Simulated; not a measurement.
# Ho4Cd2Ge4, LDA: a self-consistent calculation at fixed positions

Program: an electronic-structure code (development build), plane waves with its own PAW datasets. The cell is a known structure type with other elements put in, at an estimated volume. It was generated, and needn't be a real material.

## Input

Lengths are in Å, energies in eV and positions fractional. Keys for the starting density, mixing and convergence are left out.

```yaml
crystal:
  lattice:
    - [7.293737, 0.0, 0.0]
    - [0.0, 7.293737, 0.0]
    - [0.0, 0.0, 4.181641]
  atoms:
    - { symbol: Ho, position: [0.17773, 0.67773, 0.5] }
    - { symbol: Ho, position: [0.32227, 0.17773, 0.5] }
    - { symbol: Ho, position: [0.82227, 0.32227, 0.5] }
    - { symbol: Ho, position: [0.67773, 0.82227, 0.5] }
    - { symbol: Cd, position: [0.0, 0.0, 0.0] }
    - { symbol: Cd, position: [0.5, 0.5, 0.0] }
    - { symbol: Ge, position: [0.37749, 0.87749, 0.0] }
    - { symbol: Ge, position: [0.12251, 0.37749, 0.0] }
    - { symbol: Ge, position: [0.62251, 0.12251, 0.0] }
    - { symbol: Ge, position: [0.87749, 0.62251, 0.0] }
kpoints:
  mp_grid: { grid: [3, 3, 4], shift: [0.5, 0.5, 0.5] }
magnetization:
  spin_polarized: false
scf:
  occupations: { method: fermi_dirac }
  lower_state_search: "off"
hamiltonian:
  pseudopotentials: { kind: paw }
  xc: lda
basis:
  ecutwfc: 420
```

## Result

- Free energy: -77496.6068 eV per cell, -7749.6607 eV per atom (its zero depends on the PAW datasets)
- Energy extrapolated to zero smearing: -77495.2194 eV per cell
- Valence electrons: 180
- k-points at the start of the run: 6
- Spin: not polarised

Electrons near each atom are the smooth valence density's integral over a sphere (radii in Å: Ho 1.40, Cd 1.40, Ge 1.40). The spheres may overlap, only waves up to 11 Å⁻¹ are summed, and the values aren't ionic charges.

| Atom | Electrons |
|---|---|
| Ho 1 | 19.00 |
| Ho 2 | 19.00 |
| Ho 3 | 19.00 |
| Ho 4 | 19.00 |
| Cd 5 | 18.75 |
| Cd 6 | 18.75 |
| Ge 7 | 13.13 |
| Ge 8 | 13.13 |
| Ge 9 | 13.13 |
| Ge 10 | 13.13 |

Long-wave Fourier components of the smooth valence density, as its integral over the cell times exp(-iG·r), in electrons:

| h k l | d, Å | Re | Im |
|---|---|---|---|
| 1 1 0 | 5.157 | -4.19 | 0.00 |
| 1 -1 0 | 5.157 | -4.19 | 0.00 |
| 0 0 1 | 4.182 | 12.1 | 0.00 |
| 0 2 0 | 3.647 | -6.03 | 0.00 |
| 2 0 0 | 3.647 | -6.03 | 0.00 |
| 1 2 0 | 3.262 | -12.1 | 0.00 |
| 1 -2 0 | 3.262 | 12.1 | 0.00 |
| 2 1 0 | 3.262 | 12.1 | 0.00 |
| 2 -1 0 | 3.262 | -12.1 | 0.00 |
| 1 1 1 | 3.248 | 18.5 | 0.00 |
| 1 1 -1 | 3.248 | 18.5 | 0.00 |
| 1 -1 1 | 3.248 | 18.5 | 0.00 |
| 1 -1 -1 | 3.248 | 18.5 | 0.00 |
| 0 2 1 | 2.748 | 57.7 | 0.00 |

This state isn't known to be the ground state.
